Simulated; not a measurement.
# Na4Zn2Pb2, PBE: a self-consistent calculation at fixed positions

Program: an electronic-structure code (development build), plane waves with its own PAW datasets. The cell is a known structure type with other elements put in, then strained and with its atoms displaced. It was generated, and needn't be a real material.

## Input

Lengths are in Å, energies in eV and positions fractional. Keys for the starting density, mixing and convergence are left out.

```yaml
crystal:
  lattice:
    - [5.162832, -0.013486, -0.050323]
    - [-2.593096, 4.519513, 0.017741]
    - [-0.100164, -0.017055, 10.293674]
  atoms:
    - { symbol: Na, position: [0.343923, 0.668787, 0.571867] }
    - { symbol: Na, position: [0.685642, 0.328574, 0.087825] }
    - { symbol: Na, position: [0.319268, 0.621494, 0.909317] }
    - { symbol: Na, position: [0.677373, 0.365535, 0.426606] }
    - { symbol: Zn, position: [0.023518, 0.994767, 0.256279] }
    - { symbol: Zn, position: [0.990875, 0.989173, 0.730351] }
    - { symbol: Pb, position: [0.337163, 0.615845, 0.236881] }
    - { symbol: Pb, position: [0.640797, 0.338409, 0.76793] }
kpoints:
  mp_grid: { grid: [4, 4, 2], shift: [0.0, 0.0, 0.5] }
magnetization:
  spin_polarized: false
scf:
  occupations: { method: fermi_dirac }
  lower_state_search: "off"
hamiltonian:
  pseudopotentials: { kind: paw }
  xc: pbe
basis:
  ecutwfc: 420
```

## Result

- Free energy: -36396.8478 eV per cell, -4549.6060 eV per atom (its zero depends on the PAW datasets)
- Energy extrapolated to zero smearing: -36396.8154 eV per cell
- Valence electrons: 88
- k-points at the start of the run: 16
- Spin: not polarised

Electrons near each atom are the smooth valence density's integral over a sphere (radii in Å: Na 1.40, Zn 1.40, Pb 1.40). The spheres may overlap, only waves up to 11 Å⁻¹ are summed, and the values aren't ionic charges.

| Atom | Electrons |
|---|---|
| Na 1 | 8.21 |
| Na 2 | 8.23 |
| Na 3 | 8.23 |
| Na 4 | 8.22 |
| Zn 5 | 10.96 |
| Zn 6 | 10.95 |
| Pb 7 | 12.07 |
| Pb 8 | 12.05 |

Long-wave Fourier components of the smooth valence density, as its integral over the cell times exp(-iG·r), in electrons:

| h k l | d, Å | Re | Im |
|---|---|---|---|
| 0 0 1 | 10.292 | -0.19 | -0.06 |
| 0 0 2 | 5.146 | -25.9 | -0.87 |
| 0 1 0 | 4.513 | -11.0 | -1.39 |
| 1 -1 0 | 4.491 | 1.29 | -0.53 |
| 1 0 0 | 4.471 | -5.73 | -1.14 |
| 1 -1 -1 | 4.139 | -7.06 | 1.39 |
| 0 1 -1 | 4.138 | -5.73 | -4.26 |
| 1 0 -1 | 4.129 | 3.99 | 1.45 |
| 0 1 1 | 4.128 | 0.49 | -0.93 |
| 1 -1 1 | 4.093 | 2.00 | 0.60 |
| 1 0 1 | 4.073 | -6.21 | -1.68 |
| 0 0 3 | 3.431 | -4.84 | 0.68 |
| 1 -1 -2 | 3.410 | -22.2 | 1.18 |
| 1 0 -2 | 3.406 | -14.2 | 3.58 |

This state isn't known to be the ground state.
